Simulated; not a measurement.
# Ba2LaNbO6, BLYP: a self-consistent calculation at fixed positions

Program: an electronic-structure code (development build), plane waves with its own PAW datasets. The cell is a slab in vacuum. It was generated, and needn't be a real material.

## Input

Lengths are in Å, energies in eV and positions fractional. Keys for the starting density, mixing and convergence are left out.

```yaml
crystal:
  lattice:
    - [6.184752, 0.0, 0.0]
    - [-2.92656, 5.135256, 0.0]
    - [0.0, 0.0, 20.85077354]
  atoms:
    - { symbol: Ba, position: [0.465957, 0.515867, 0.53849918] }
    - { symbol: Ba, position: [0.785391, 0.181554, 0.41066156] }
    - { symbol: La, position: [0.147533, 0.882955, 0.47312479] }
    - { symbol: Nb, position: [0.798192, 0.191515, 0.59234126] }
    - { symbol: O, position: [0.523661, 0.134026, 0.54607188] }
    - { symbol: O, position: [0.76308, 0.636399, 0.40765874] }
    - { symbol: O, position: [0.008742, 0.532583, 0.53710835] }
    - { symbol: O, position: [0.951211, 0.090242, 0.52501782] }
    - { symbol: O, position: [0.295787, 0.213881, 0.41103529] }
    - { symbol: O, position: [0.342319, 0.692378, 0.42190352] }
kpoints:
  mp_grid: { grid: [4, 4, 1], shift: [0.0, 0.0, 0.0] }
magnetization:
  spin_polarized: false
scf:
  occupations: { method: cold, width: 0.0345 }
  lower_state_search: "off"
hamiltonian:
  pseudopotentials: { kind: paw }
  xc: blyp
efield:
  axis: 3
  dipole_correction: true
basis:
  ecutwfc: 420
```

## Result

- Free energy: -26190.2299 eV per cell, -2619.0230 eV per atom (its zero depends on the PAW datasets)
- Energy extrapolated to zero smearing: -26190.2290 eV per cell
- Valence electrons: 80
- k-points at the start of the run: 10
- Spin: not polarised

Electrons near each atom are the smooth valence density's integral over a sphere (radii in Å: Ba 1.40, La 1.40, Nb 1.40, O 0.95). The spheres may overlap, only waves up to 11 Å⁻¹ are summed, and the values aren't ionic charges.

| Atom | Electrons |
|---|---|
| Ba 1 | 7.37 |
| Ba 2 | 7.31 |
| La 3 | 8.55 |
| Nb 4 | 11.68 |
| O 5 | 5.74 |
| O 6 | 5.41 |
| O 7 | 5.61 |
| O 8 | 5.67 |
| O 9 | 5.49 |
| O 10 | 5.47 |

Long-wave Fourier components of the smooth valence density, as its integral over the cell times exp(-iG·r), in electrons:

| h k l | d, Å | Re | Im |
|---|---|---|---|
| 0 0 1 | 20.851 | -71.7 | -3.01 |
| 0 0 2 | 10.425 | 50.0 | 4.35 |
| 0 0 3 | 6.950 | -23.1 | -2.74 |
| 1 0 0 | 5.373 | 3.71 | 6.25 |
| 1 -1 0 | 5.222 | -8.04 | 2.27 |
| 0 0 4 | 5.213 | -0.60 | -1.92 |
| 1 0 1 | 5.203 | -8.69 | -2.90 |
| 1 0 -1 | 5.203 | 1.40 | -5.45 |
| 0 1 0 | 5.135 | 3.72 | -11.2 |
| 1 -1 1 | 5.066 | 2.83 | -6.54 |
| 1 -1 -1 | 5.066 | 10.8 | 3.79 |
| 0 1 1 | 4.986 | 2.50 | 10.1 |
| 0 1 -1 | 4.986 | -9.24 | 8.14 |
| 1 0 2 | 4.776 | 12.2 | -2.88 |

This state isn't known to be the ground state.
